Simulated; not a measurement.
# NdNa2O4Cl, PBE: a self-consistent calculation at fixed positions

Program: an electronic-structure code (development build), plane waves with its own PAW datasets. The cell is a known structure type with other elements put in, then strained and with its atoms displaced. It was generated, and needn't be a real material.

## Input

Lengths are in Å, energies in eV and positions fractional. Keys for the starting density, mixing and convergence are left out.

```yaml
crystal:
  lattice:
    - [3.591326, -0.043893, -0.027088]
    - [-0.043893, 3.621171, 0.011183]
    - [-0.0623, 0.02572, 8.426462]
  atoms:
    - { symbol: Nd, position: [0.017422, 0.98095, 0.003238] }
    - { symbol: Na, position: [0.488263, 0.487628, 0.708876] }
    - { symbol: Na, position: [0.515514, 0.507975, 0.290517] }
    - { symbol: O, position: [0.50627, 0.950858, 0.851979] }
    - { symbol: O, position: [0.998671, 0.457841, 0.820343] }
    - { symbol: O, position: [0.502103, 0.015646, 0.162531] }
    - { symbol: O, position: [0.982828, 0.491303, 0.152794] }
    - { symbol: Cl, position: [0.9749, 0.954699, 0.497591] }
kpoints:
  mp_grid: { grid: [5, 5, 2], shift: [0.0, 0.0, 0.5] }
magnetization:
  spin_polarized: false
scf:
  occupations: { method: fermi_dirac }
  lower_state_search: "off"
hamiltonian:
  pseudopotentials: { kind: paw }
  xc: pbe
basis:
  ecutwfc: 420
```

## Result

- Free energy: -13653.8739 eV per cell, -1706.7342 eV per atom (its zero depends on the PAW datasets)
- Energy extrapolated to zero smearing: -13653.7833 eV per cell
- Valence electrons: 63
- k-points at the start of the run: 25
- Spin: not polarised

Electrons near each atom are the smooth valence density's integral over a sphere (radii in Å: Nd 1.40, Na 1.40, O 0.95, Cl 1.28). The spheres may overlap, only waves up to 11 Å⁻¹ are summed, and the values aren't ionic charges.

| Atom | Electrons |
|---|---|
| Nd 1 | 11.92 |
| Na 2 | 8.87 |
| Na 3 | 8.78 |
| O 4 | 5.55 |
| O 5 | 5.50 |
| O 6 | 5.55 |
| O 7 | 5.57 |
| Cl 8 | 6.13 |

Long-wave Fourier components of the smooth valence density, as its integral over the cell times exp(-iG·r), in electrons:

| h k l | d, Å | Re | Im |
|---|---|---|---|
| 0 0 1 | 8.426 | 13.9 | -0.16 |
| 0 0 2 | 4.213 | -8.01 | -0.79 |
| 0 1 0 | 3.620 | -2.19 | 1.47 |
| 1 0 0 | 3.590 | -2.01 | 0.82 |
| 0 1 1 | 3.333 | 7.65 | -1.13 |
| 1 0 -1 | 3.321 | 4.76 | -1.49 |
| 0 1 -1 | 3.319 | 7.09 | 0.58 |
| 1 0 1 | 3.285 | 7.56 | -0.56 |
| 0 0 3 | 2.808 | -4.64 | -1.46 |
| 0 1 2 | 2.754 | 19.5 | 3.13 |
| 1 0 -2 | 2.753 | 19.3 | 0.53 |
| 0 1 -2 | 2.738 | 22.1 | 1.47 |
| 1 0 2 | 2.713 | 18.4 | -1.55 |
| 1 -1 0 | 2.581 | 4.69 | -0.04 |

This state isn't known to be the ground state.
